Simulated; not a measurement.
# Cr8Ti4, r2SCAN: a self-consistent calculation at fixed positions

Program: an electronic-structure code (development build), plane waves with its own PAW datasets. The cell is strained, with displaced atoms. It was generated, and needn't be a real material.

## Input

Lengths are in Å, energies in eV and positions fractional. Keys for the starting density, mixing and convergence are left out.

```yaml
crystal:
  lattice:
    - [5.062257, 0.00436, -0.036481]
    - [-2.527352, 4.492833, 0.046322]
    - [-0.059211, 0.05263, 8.28754]
  atoms:
    - { symbol: Cr, position: [0.873917, 0.709198, 0.235628] }
    - { symbol: Cr, position: [0.127525, 0.835719, 0.759808] }
    - { symbol: Cr, position: [0.328146, 0.144686, 0.261092] }
    - { symbol: Cr, position: [0.161324, 0.328269, 0.759482] }
    - { symbol: Cr, position: [0.79965, 0.171888, 0.230923] }
    - { symbol: Cr, position: [0.67801, 0.836964, 0.743285] }
    - { symbol: Cr, position: [0.974488, 0.980203, 0.011287] }
    - { symbol: Cr, position: [0.007945, 0.023757, 0.494907] }
    - { symbol: Ti, position: [0.338399, 0.678168, 0.056796] }
    - { symbol: Ti, position: [0.651745, 0.333762, 0.568533] }
    - { symbol: Ti, position: [0.335962, 0.661386, 0.448895] }
    - { symbol: Ti, position: [0.682935, 0.337494, 0.941849] }
kpoints:
  mp_grid: { grid: [4, 4, 2], shift: [0.0, 0.5, 0.5] }
magnetization:
  spin_polarized: false
scf:
  occupations: { method: fermi_dirac }
  lower_state_search: "off"
hamiltonian:
  pseudopotentials: { kind: paw }
  xc: r2scan
basis:
  ecutwfc: 500
```

## Result

- Free energy: -37074.4425 eV per cell, -3089.5369 eV per atom (its zero depends on the PAW datasets)
- Energy extrapolated to zero smearing: -37074.2461 eV per cell
- Valence electrons: 160
- k-points at the start of the run: 16
- Spin: not polarised

Electrons near each atom are the smooth valence density's integral over a sphere (radii in Å: Cr 1.40, Ti 1.40). The spheres may overlap, only waves up to 11 Å⁻¹ are summed, and the values aren't ionic charges.

| Atom | Electrons |
|---|---|
| Cr 1 | 13.70 |
| Cr 2 | 13.61 |
| Cr 3 | 13.65 |
| Cr 4 | 13.48 |
| Cr 5 | 13.56 |
| Cr 6 | 13.59 |
| Cr 7 | 13.76 |
| Cr 8 | 13.51 |
| Ti 9 | 10.67 |
| Ti 10 | 10.63 |
| Ti 11 | 10.61 |
| Ti 12 | 10.70 |

Long-wave Fourier components of the smooth valence density, as its integral over the cell times exp(-iG·r), in electrons:

| h k l | d, Å | Re | Im |
|---|---|---|---|
| 0 0 1 | 8.286 | 3.02 | -0.01 |
| 0 1 0 | 4.495 | 20.4 | 1.50 |
| 1 0 0 | 4.414 | 19.2 | 2.78 |
| 1 -1 0 | 4.407 | 16.1 | -2.06 |
| 0 0 2 | 4.143 | -17.5 | -3.57 |
| 0 1 1 | 3.972 | -5.55 | -1.53 |
| 0 1 -1 | 3.930 | 6.02 | 8.02 |
| 1 -1 -1 | 3.922 | 5.93 | -4.95 |
| 1 0 -1 | 3.906 | -1.51 | 3.33 |
| 1 0 1 | 3.886 | 8.57 | 5.88 |
| 1 -1 1 | 3.861 | -11.3 | 4.21 |
| 0 1 2 | 3.066 | -3.58 | -1.30 |
| 1 -1 -2 | 3.047 | -2.76 | 4.94 |
| 1 0 -2 | 3.030 | -11.6 | -0.71 |

This state isn't known to be the ground state.
